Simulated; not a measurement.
# TlGe, a composed functional: a self-consistent calculation at fixed positions

Program: an electronic-structure code (development build), plane waves with its own PAW datasets. The cell is a known structure type with other elements put in, then strained and with its atoms displaced. It was generated, and needn't be a real material.

## Input

Lengths are in Å, energies in eV and positions fractional. Keys for the starting density, mixing and convergence are left out.

```yaml
crystal:
  lattice:
    - [4.48524, 0.041317, 0.00838]
    - [0.041317, 4.487461, 0.023437]
    - [0.00838, 0.023437, 4.451465]
  atoms:
    - { symbol: Tl, position: [0.975563, 0.898147, 0.946858] }
    - { symbol: Ge, position: [0.482785, 0.478786, 0.473761] }
kpoints:
  mp_grid: { grid: [4, 4, 4], shift: [0.5, 0.0, 0.0] }
magnetization:
  spin_polarized: false
scf:
  occupations: { method: fermi_dirac, width: 0.0268 }
  lower_state_search: "off"
hamiltonian:
  pseudopotentials: { kind: paw }
  xc: { exchange: pbe, correlation: pbe }
basis:
  ecutwfc: 420
```

## Result

- Free energy: -15737.1848 eV per cell, -7868.5924 eV per atom (its zero depends on the PAW datasets)
- Energy extrapolated to zero smearing: -15737.1812 eV per cell
- Valence electrons: 27
- k-points at the start of the run: 32
- Spin: not polarised

Electrons near each atom are the smooth valence density's integral over a sphere (radii in Å: Tl 1.40, Ge 1.40). The spheres may overlap, only waves up to 11 Å⁻¹ are summed, and the values aren't ionic charges.

| Atom | Electrons |
|---|---|
| Tl 1 | 11.12 |
| Ge 2 | 12.28 |

Long-wave Fourier components of the smooth valence density, as its integral over the cell times exp(-iG·r), in electrons:

| h k l | d, Å | Re | Im |
|---|---|---|---|
| 0 1 0 | 4.487 | -3.75 | 4.13 |
| 1 0 0 | 4.485 | -2.04 | 0.21 |
| 0 0 1 | 4.451 | -2.36 | 1.21 |
| 1 1 0 | 3.201 | 14.7 | 7.59 |
| 0 1 1 | 3.177 | 13.5 | 8.91 |
| 1 0 1 | 3.165 | 15.9 | 6.05 |
| 1 0 -1 | 3.154 | 16.9 | -1.85 |
| 0 1 -1 | 3.144 | 16.7 | 1.87 |
| 1 -1 0 | 3.143 | 16.2 | -3.62 |
| 1 1 1 | 2.611 | -5.52 | 1.83 |
| 1 1 -1 | 2.587 | -3.50 | 1.90 |
| 1 -1 -1 | 2.573 | -4.60 | -2.56 |
| 1 -1 1 | 2.562 | -2.93 | -2.08 |
| 0 2 0 | 2.243 | 9.04 | 6.61 |

This state isn't known to be the ground state.
